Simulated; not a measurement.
# N4Be4Ca2, r2SCAN: a self-consistent calculation at fixed positions

Program: an electronic-structure code (development build), plane waves with its own PAW datasets. The cell is disordered. It was generated, and needn't be a real material.

## Input

Lengths are in Å, energies in eV and positions fractional. Keys for the starting density, mixing and convergence are left out.

```yaml
crystal:
  lattice:
    - [4.201682, 1.279711, -0.245002]
    - [-0.425459, 5.236905, -0.56855]
    - [0.311801, 1.159006, 5.153563]
  atoms:
    - { symbol: "N", position: [0.302758, 0.900156, 0.733823] }
    - { symbol: "N", position: [0.978531, 0.795117, 0.889815] }
    - { symbol: "N", position: [0.192452, 0.704086, 0.171011] }
    - { symbol: "N", position: [0.513194, 0.946566, 0.44212] }
    - { symbol: Be, position: [0.218466, 0.136153, 0.190794] }
    - { symbol: Be, position: [0.941447, 0.924659, 0.532691] }
    - { symbol: Be, position: [0.561396, 0.58109, 0.843339] }
    - { symbol: Be, position: [0.601324, 0.851164, 0.096961] }
    - { symbol: Ca, position: [0.652602, 0.371189, 0.305879] }
    - { symbol: Ca, position: [0.123832, 0.364017, 0.72683] }
kpoints:
  mp_grid: { grid: [4, 4, 4], shift: [0.0, 0.5, 0.0] }
magnetization:
  spin_polarized: false
scf:
  occupations: { method: fermi_dirac }
  lower_state_search: "off"
hamiltonian:
  pseudopotentials: { kind: paw }
  xc: r2scan
basis:
  ecutwfc: 500
```

## Result

- Free energy: -5546.7689 eV per cell, -554.6769 eV per atom (its zero depends on the PAW datasets)
- Energy extrapolated to zero smearing: -5546.7171 eV per cell
- Valence electrons: 48
- k-points at the start of the run: 32
- Spin: not polarised

Electrons near each atom are the smooth valence density's integral over a sphere (radii in Å: N 1.02, Be 1.31, Ca 1.40). The spheres may overlap, only waves up to 11 Å⁻¹ are summed, and the values aren't ionic charges.

| Atom | Electrons |
|---|---|
| N 1 | 4.75 |
| N 2 | 4.74 |
| N 3 | 4.56 |
| N 4 | 4.75 |
| Be 5 | 1.95 |
| Be 6 | 1.99 |
| Be 7 | 2.04 |
| Be 8 | 2.14 |
| Ca 9 | 8.72 |
| Ca 10 | 8.68 |

Long-wave Fourier components of the smooth valence density, as the integral over the cell of the density times exp(-iG·r), in electrons:

| h k l | d, Å | Re | Im |
|---|---|---|---|
| 0 0 1 | 5.256 | -1.84 | 1.49 |
| 0 1 0 | 5.135 | -1.28 | 1.84 |
| 1 0 0 | 4.290 | 0.33 | -5.60 |
| 0 1 1 | 3.862 | -3.09 | 7.89 |
| 1 1 0 | 3.701 | 0.70 | -1.06 |
| 0 1 -1 | 3.509 | -0.83 | 3.39 |
| 1 0 1 | 3.397 | 14.5 | 6.37 |
| 1 0 -1 | 3.254 | -2.24 | -10.6 |
| 1 1 1 | 3.190 | 4.84 | -5.94 |
| 1 -1 0 | 2.995 | -6.97 | -3.39 |
| 1 1 -1 | 2.885 | 0.80 | 13.5 |
| 1 -1 -1 | 2.631 | 8.20 | -5.18 |
| 0 0 2 | 2.628 | -10.6 | 3.60 |
| 1 -1 1 | 2.574 | -2.89 | 1.22 |

This state isn't known to be the ground state.
